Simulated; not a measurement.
# Cu2Si2Gd, PBE: a self-consistent calculation at fixed positions

Program: an electronic-structure code (development build), plane waves with its own PAW datasets. The cell is strained, with displaced atoms. It was generated, and needn't be a real material.

## Input

Lengths are in Å, energies in eV and positions fractional. Keys for the starting density, mixing and convergence are left out.

```yaml
crystal:
  lattice:
    - [-0.009392, 3.91977, -0.01346]
    - [3.951626, -0.009392, -0.002004]
    - [1.97367, 1.972337, -5.062735]
  atoms:
    - { symbol: Cu, position: [0.731323, 0.190851, 0.456718] }
    - { symbol: Cu, position: [0.212425, 0.801807, 0.519778] }
    - { symbol: Si, position: [0.451366, 0.408782, 0.235055] }
    - { symbol: Si, position: [0.709914, 0.687279, 0.698516] }
    - { symbol: Gd, position: [0.957403, 0.009569, 0.018014] }
kpoints:
  mp_grid: { grid: [5, 5, 4], shift: [0.5, 0.0, 0.5] }
magnetization:
  spin_polarized: false
scf:
  occupations: { method: fermi_dirac }
  lower_state_search: "off"
hamiltonian:
  pseudopotentials: { kind: paw }
  xc: pbe
basis:
  ecutwfc: 420
```

## Result

- Free energy: -23846.0438 eV per cell, -4769.2088 eV per atom (its zero depends on the PAW datasets)
- Energy extrapolated to zero smearing: -23845.6337 eV per cell
- Valence electrons: 64
- k-points at the start of the run: 50
- Spin: not polarised

Electrons near each atom are the smooth valence density's integral over a sphere (radii in Å: Cu 1.40, Si 1.40, Gd 1.40). The spheres may overlap, only waves up to 11 Å⁻¹ are summed, and the values aren't ionic charges.

| Atom | Electrons |
|---|---|
| Cu 1 | 19.44 |
| Cu 2 | 19.31 |
| Si 3 | 4.02 |
| Si 4 | 4.64 |
| Gd 5 | 15.98 |

Long-wave Fourier components of the smooth valence density, as its integral over the cell times exp(-iG·r), in electrons:

| h k l | d, Å | Re | Im |
|---|---|---|---|
| 0 0 1 | 5.055 | -19.7 | -4.25 |
| 0 1 1 | 3.682 | -6.67 | -3.50 |
| 0 1 0 | 3.679 | 20.9 | 0.21 |
| 1 0 1 | 3.663 | 14.2 | 3.69 |
| 1 0 0 | 3.646 | 11.6 | 4.79 |
| 1 -1 0 | 2.789 | -14.5 | -1.20 |
| 1 1 1 | 2.776 | -12.8 | -6.88 |
| 0 1 2 | 2.566 | 27.6 | 0.66 |
| 1 0 2 | 2.564 | 1.68 | -2.62 |
| 0 1 -1 | 2.563 | 5.91 | 0.15 |
| 1 0 -1 | 2.547 | 2.18 | 1.93 |
| 0 0 2 | 2.527 | 31.8 | 1.05 |
| 1 -1 1 | 2.447 | 33.0 | 7.62 |
| 1 1 2 | 2.439 | 27.3 | 6.82 |

This state isn't known to be the ground state.
